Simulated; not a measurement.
# NdAg2, a composed functional: a self-consistent calculation at fixed positions

Program: an electronic-structure code (development build), plane waves with its own PAW datasets. The cell matches entry 1509678 of the Crystallography Open Database, at 1.003 times its volume per atom.

## Input

Lengths are in Å, energies in eV and positions fractional. Keys for the starting density, mixing and convergence are left out.

```yaml
crystal:
  lattice:
    - [4.793695, 0.0, 0.0]
    - [-2.396848, 4.151466, 0.0]
    - [0.0, 0.0, 7.066922]
  atoms:
    - { symbol: Nd, position: [0.0, 0.0, 0.0] }
    - { symbol: Ag, position: [0.3333, 0.6667, 0.5] }
    - { symbol: Ag, position: [0.6666, 0.3333, 0.5] }
kpoints:
  mp_grid: { grid: [4, 4, 3], shift: [0.0, 0.0, 0.0] }
magnetization:
  spin_polarized: false
scf:
  occupations: { method: cold, width: 0.0257 }
hamiltonian:
  pseudopotentials: { kind: paw }
  xc: { exchange: r2scan, correlation: pbe }
basis:
  ecutwfc: 500
```

## Result

- Free energy: -22544.9299 eV per cell, -7514.9766 eV per atom (its zero depends on the PAW datasets)
- Energy extrapolated to zero smearing: -22544.9306 eV per cell
- Valence electrons: 52
- k-points at the start of the run: 26 (the crystal's symmetry wasn't imposed)
- Spin: not polarised

Electrons near each atom are the smooth valence density's integral over a sphere (radii in Å: Nd 1.40, Ag 1.40). The spheres may overlap, only waves up to 11 Å⁻¹ are summed, and the values aren't ionic charges.

| Atom | Electrons |
|---|---|
| Nd 1 | 11.35 |
| Ag 2 | 17.93 |
| Ag 3 | 17.93 |

Long-wave Fourier components of the smooth valence density, as its integral over the cell times exp(-iG·r), in electrons:

| h k l | d, Å | Re | Im |
|---|---|---|---|
| 0 0 1 | 7.067 | -23.4 | 0.00 |
| 0 1 0 | 4.152 | -6.42 | 0.00 |
| 1 -1 0 | 4.152 | -6.43 | 0.00 |
| 1 0 0 | 4.152 | -6.41 | 0.00 |
| 0 1 1 | 3.579 | 22.0 | 0.00 |
| 0 1 -1 | 3.579 | 22.0 | 0.00 |
| 1 -1 1 | 3.579 | 22.0 | 0.00 |
| 1 -1 -1 | 3.579 | 22.0 | 0.00 |
| 1 0 1 | 3.579 | 22.0 | 0.00 |
| 1 0 -1 | 3.579 | 22.0 | 0.00 |
| 0 0 2 | 3.534 | 36.0 | 0.00 |
| 0 1 2 | 2.691 | -5.73 | 0.00 |
| 0 1 -2 | 2.691 | -5.71 | 0.00 |
| 1 -1 2 | 2.691 | -5.74 | 0.00 |

A later search on this cell and these settings reached a state 1.6 meV per atom lower, so the state above isn't the ground state.
